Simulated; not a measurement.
# LaS, a composed functional: a self-consistent calculation at fixed positions

Program: an electronic-structure code (development build), plane waves with its own PAW datasets. The cell is a known structure type with other elements put in, at an estimated volume. It was generated, and needn't be a real material.

## Input

Lengths are in Å, energies in eV and positions fractional. Keys for the starting density, mixing and convergence are left out.

```yaml
crystal:
  lattice:
    - [0.0, 2.997164, 2.997164]
    - [2.997164, 0.0, 2.997164]
    - [2.997164, 2.997164, 0.0]
  atoms:
    - { symbol: La, position: [0.5, 0.5, 0.5] }
    - { symbol: S, position: [0.0, 0.0, 0.0] }
kpoints:
  mp_grid: { grid: [3, 3, 3], shift: [0, 0, 0] }
magnetization:
  spin_polarized: false
scf:
  occupations: { method: gaussian, width: 0.143 }
hamiltonian:
  pseudopotentials: { kind: paw }
  xc:
    exchange: pbe
    correlation: pbe
    exx: { coeff: 0.424, omega: 0.171 }
basis:
  ecutwfc: 420
```

## Result

The hybrid ran on the mesh above. Its free energy and density were then corrected to a 5×5×5 mesh, by adding the change that a PBE run showed between the two meshes.

- Free energy: -7165.3928 eV per cell, -3582.6964 eV per atom (its zero depends on the PAW datasets)
- Valence electrons: 17
- k-points at the start of the run: 4
- Spin: not polarised

Electrons near each atom are the smooth valence density's integral over a sphere (radii in Å: La 1.40, S 1.32). The spheres may overlap, only waves up to 11 Å⁻¹ are summed, and the values aren't ionic charges.

| Atom | Electrons |
|---|---|
| La 1 | 8.11 |
| S 2 | 5.41 |

Long-wave Fourier components of the smooth valence density, as its integral over the cell times exp(-iG·r), in electrons:

| h k l | d, Å | Re | Im |
|---|---|---|---|
| 0 0 1 | 3.461 | -1.59 | 0.00 |
| 0 1 0 | 3.461 | -1.59 | 0.00 |
| 1 0 0 | 3.461 | -1.59 | 0.00 |
| 1 1 1 | 3.461 | -1.59 | 0.00 |
| 0 1 1 | 2.997 | 6.57 | 0.00 |
| 1 0 1 | 2.997 | 6.57 | 0.00 |
| 1 1 0 | 2.997 | 6.57 | 0.00 |
| 0 1 -1 | 2.119 | 2.73 | 0.00 |
| 1 0 -1 | 2.119 | 2.73 | 0.00 |
| 1 1 2 | 2.119 | 2.73 | 0.00 |
| 1 2 1 | 2.119 | 2.73 | 0.00 |
| 1 -1 0 | 2.119 | 2.73 | 0.00 |
| 2 1 1 | 2.119 | 2.73 | 0.00 |
| 0 1 2 | 1.807 | -0.52 | 0.00 |

A later search on this cell and these settings reached a state 6.6 meV per atom lower, so the state above isn't the ground state.
